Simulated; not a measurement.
# Sr2Ag2As2, a composed functional: a self-consistent calculation at fixed positions

Program: an electronic-structure code (development build), plane waves with its own PAW datasets. The cell matches entry 7209311 of the Crystallography Open Database, at 1.006 times its volume per atom.

## Input

Lengths are in Å, energies in eV and positions fractional. Keys for the starting density, mixing and convergence are left out.

```yaml
crystal:
  lattice:
    - [4.537395, 0.0, 0.0]
    - [-2.268697, 3.9295, 0.0]
    - [0.0, 0.0, 8.306368]
  atoms:
    - { symbol: Sr, position: [0.0, 0.0, 0.0] }
    - { symbol: Sr, position: [0.0, 0.0, 0.5] }
    - { symbol: Ag, position: [0.3333, 0.6667, 0.75] }
    - { symbol: Ag, position: [0.6666, 0.3333, 0.25] }
    - { symbol: As, position: [0.3333, 0.6667, 0.25] }
    - { symbol: As, position: [0.6666, 0.3333, 0.75] }
kpoints:
  mp_grid: { grid: [5, 5, 2], shift: [0.0, 0.0, 0.0] }
magnetization:
  spin_polarized: false
scf:
  occupations: { method: fermi_dirac }
  lower_state_search: "off"
hamiltonian:
  pseudopotentials: { kind: paw }
  xc:
    exchange: { pbe: { weight: 1.0, kappa: 1.045, mu: 0.2608 } }
    correlation: { pbe: { weight: 1.0, beta: 0.0527 } }
basis:
  ecutwfc: 420
```

## Result

- Free energy: -32191.9194 eV per cell, -5365.3199 eV per atom (its zero depends on the PAW datasets)
- Energy extrapolated to zero smearing: -32191.9142 eV per cell
- Valence electrons: 88
- k-points at the start of the run: 18
- Spin: not polarised

Electrons near each atom are the smooth valence density's integral over a sphere (radii in Å: Sr 1.40, Ag 1.40, As 1.40). The spheres may overlap, only waves up to 11 Å⁻¹ are summed, and the values aren't ionic charges.

| Atom | Electrons |
|---|---|
| Sr 1 | 8.02 |
| Sr 2 | 8.02 |
| Ag 3 | 18.18 |
| Ag 4 | 18.18 |
| As 5 | 14.15 |
| As 6 | 14.15 |

Long-wave Fourier components of the smooth valence density, as its integral over the cell times exp(-iG·r), in electrons:

| h k l | d, Å | Re | Im |
|---|---|---|---|
| 0 0 2 | 4.153 | -41.8 | 0.00 |
| 0 1 0 | 3.929 | -14.6 | 0.00 |
| 1 0 0 | 3.929 | -14.6 | -0.01 |
| 1 -1 0 | 3.929 | -14.6 | -0.01 |
| 0 1 1 | 3.552 | -4.94 | 0.00 |
| 0 1 -1 | 3.552 | 4.94 | 0.00 |
| 1 0 1 | 3.552 | 4.94 | 0.00 |
| 1 0 -1 | 3.552 | -4.94 | 0.00 |
| 1 -1 1 | 3.552 | -4.94 | 0.00 |
| 1 -1 -1 | 3.552 | 4.94 | 0.00 |
| 0 1 2 | 2.854 | 30.6 | 0.00 |
| 0 1 -2 | 2.854 | 30.6 | 0.00 |
| 1 0 2 | 2.854 | 30.6 | 0.01 |
| 1 0 -2 | 2.854 | 30.6 | 0.01 |

This state isn't known to be the ground state.
